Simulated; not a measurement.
# SbSe4Na3, r2SCAN: a self-consistent calculation at fixed positions

Program: an electronic-structure code (development build), plane waves with its own PAW datasets. The cell is disordered. It was generated, and needn't be a real material.

## Input

Lengths are in Å, energies in eV and positions fractional. Keys for the starting density, mixing and convergence are left out.

```yaml
crystal:
  lattice:
    - [6.280594, 0.074239, 0.968245]
    - [0.244886, 6.476132, -0.577039]
    - [-0.368991, -0.338331, 5.247677]
  atoms:
    - { symbol: Sb, position: [0.730433, 0.931953, 0.560512] }
    - { symbol: Se, position: [0.726618, 0.645016, 0.038163] }
    - { symbol: Se, position: [0.133922, 0.087732, 0.428351] }
    - { symbol: Se, position: [0.900079, 0.489483, 0.451483] }
    - { symbol: Se, position: [0.021568, 0.943354, 0.946668] }
    - { symbol: Na, position: [0.154025, 0.41008, 0.903295] }
    - { symbol: Na, position: [0.548201, 0.148673, 0.120479] }
    - { symbol: Na, position: [0.342466, 0.659074, 0.43028] }
kpoints:
  mp_grid: { grid: [3, 3, 4], shift: [0.5, 0.0, 0.0] }
magnetization:
  spin_polarized: false
scf:
  occupations: { method: fermi_dirac }
  lower_state_search: "off"
hamiltonian:
  pseudopotentials: { kind: paw }
  xc: r2scan
basis:
  ecutwfc: 500
```

## Result

- Free energy: -32879.2723 eV per cell, -4109.9090 eV per atom (its zero depends on the PAW datasets)
- Energy extrapolated to zero smearing: -32879.2041 eV per cell
- Valence electrons: 106
- k-points at the start of the run: 19
- Spin: not polarised

Electrons near each atom are the smooth valence density's integral over a sphere (radii in Å: Sb 1.40, Se 1.40, Na 1.40). The spheres may overlap, only waves up to 11 Å⁻¹ are summed, and the values aren't ionic charges.

| Atom | Electrons |
|---|---|
| Sb 1 | 12.90 |
| Se 2 | 14.82 |
| Se 3 | 14.88 |
| Se 4 | 14.84 |
| Se 5 | 14.88 |
| Na 6 | 8.21 |
| Na 7 | 8.19 |
| Na 8 | 8.22 |

Long-wave Fourier components of the smooth valence density, as the integral over the cell of the density times exp(-iG·r), in electrons:

| h k l | d, Å | Re | Im |
|---|---|---|---|
| 0 1 0 | 6.420 | 8.03 | 9.40 |
| 1 0 0 | 6.326 | 24.6 | 12.0 |
| 0 0 1 | 5.188 | -5.43 | -8.63 |
| 1 1 0 | 4.620 | -12.1 | -8.80 |
| 1 -1 0 | 4.400 | 18.4 | -2.77 |
| 0 1 -1 | 4.389 | 1.66 | -0.18 |
| 1 0 1 | 4.197 | -4.25 | 10.6 |
| 1 0 -1 | 3.848 | -4.14 | -1.88 |
| 0 1 1 | 3.755 | -4.22 | 6.90 |
| 1 -1 1 | 3.678 | 4.56 | -8.73 |
| 1 1 -1 | 3.538 | 11.9 | 10.5 |
| 1 1 1 | 3.369 | -8.94 | 11.5 |
| 0 2 0 | 3.210 | 26.3 | -11.7 |
| 2 0 0 | 3.163 | -6.09 | -13.2 |

This state isn't known to be the ground state.
